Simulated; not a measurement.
# Zn2W2O8, PBE: a self-consistent calculation at fixed positions

Program: an electronic-structure code (development build), plane waves with its own PAW datasets. The cell is strained, with displaced atoms. It was generated, and needn't be a real material.

## Input

Lengths are in Å, energies in eV and positions fractional. Keys for the starting density, mixing and convergence are left out.

```yaml
crystal:
  lattice:
    - [4.663195, -0.00151, 0.000737]
    - [-0.001841, 5.688567, -7.4e-05]
    - [-0.053255, -4.6e-05, 4.893574]
  atoms:
    - { symbol: Zn, position: [0.502033, 0.693715, 0.260511] }
    - { symbol: Zn, position: [0.497831, 0.329214, 0.747429] }
    - { symbol: W, position: [0.996116, 0.188402, 0.247979] }
    - { symbol: W, position: [0.988456, 0.831609, 0.739923] }
    - { symbol: O, position: [0.270202, 0.377136, 0.407923] }
    - { symbol: O, position: [0.739867, 0.388658, 0.087286] }
    - { symbol: O, position: [0.736603, 0.605261, 0.595429] }
    - { symbol: O, position: [0.269135, 0.61671, 0.892813] }
    - { symbol: O, position: [0.232289, 0.905296, 0.42582] }
    - { symbol: O, position: [0.775387, 0.901714, 0.037357] }
    - { symbol: O, position: [0.783041, 0.125318, 0.592177] }
    - { symbol: O, position: [0.225633, 0.091001, 0.934843] }
kpoints:
  mp_grid: { grid: [4, 3, 4], shift: [0.5, 0.0, 0.5] }
magnetization:
  spin_polarized: false
scf:
  occupations: { method: fermi_dirac }
  lower_state_search: "off"
hamiltonian:
  pseudopotentials: { kind: paw }
  xc: pbe
basis:
  ecutwfc: 420
```

## Result

- Free energy: -31949.3079 eV per cell, -2662.4423 eV per atom (its zero depends on the PAW datasets)
- Energy extrapolated to zero smearing: -31949.3079 eV per cell
- Valence electrons: 100
- k-points at the start of the run: 24
- Spin: not polarised

Electrons near each atom are the smooth valence density's integral over a sphere (radii in Å: Zn 1.40, W 1.40, O 0.95). The spheres may overlap, only waves up to 11 Å⁻¹ are summed, and the values aren't ionic charges.

| Atom | Electrons |
|---|---|
| Zn 1 | 11.60 |
| Zn 2 | 11.90 |
| W 3 | 13.22 |
| W 4 | 13.36 |
| O 5 | 5.75 |
| O 6 | 5.75 |
| O 7 | 5.75 |
| O 8 | 5.69 |
| O 9 | 5.78 |
| O 10 | 5.84 |
| O 11 | 5.78 |
| O 12 | 5.77 |

Long-wave Fourier components of the smooth valence density, as its integral over the cell times exp(-iG·r), in electrons:

| h k l | d, Å | Re | Im |
|---|---|---|---|
| 0 1 0 | 5.689 | 1.94 | -0.89 |
| 0 0 1 | 4.894 | -0.62 | 2.13 |
| 1 0 0 | 4.663 | 1.43 | 0.84 |
| 0 1 -1 | 3.710 | 2.56 | 0.09 |
| 0 1 1 | 3.710 | 0.05 | -0.02 |
| 1 -1 0 | 3.607 | 18.5 | 0.49 |
| 1 1 0 | 3.605 | 18.8 | -2.32 |
| 1 0 -1 | 3.394 | 2.29 | 0.66 |
| 1 0 1 | 3.358 | -1.14 | 1.17 |
| 1 -1 -1 | 2.915 | -25.0 | -1.42 |
| 1 1 -1 | 2.914 | 27.2 | -1.58 |
| 1 -1 1 | 2.892 | 23.8 | 2.74 |
| 1 1 1 | 2.891 | -27.3 | 3.03 |
| 0 2 0 | 2.844 | -11.8 | 2.48 |

This state isn't known to be the ground state.
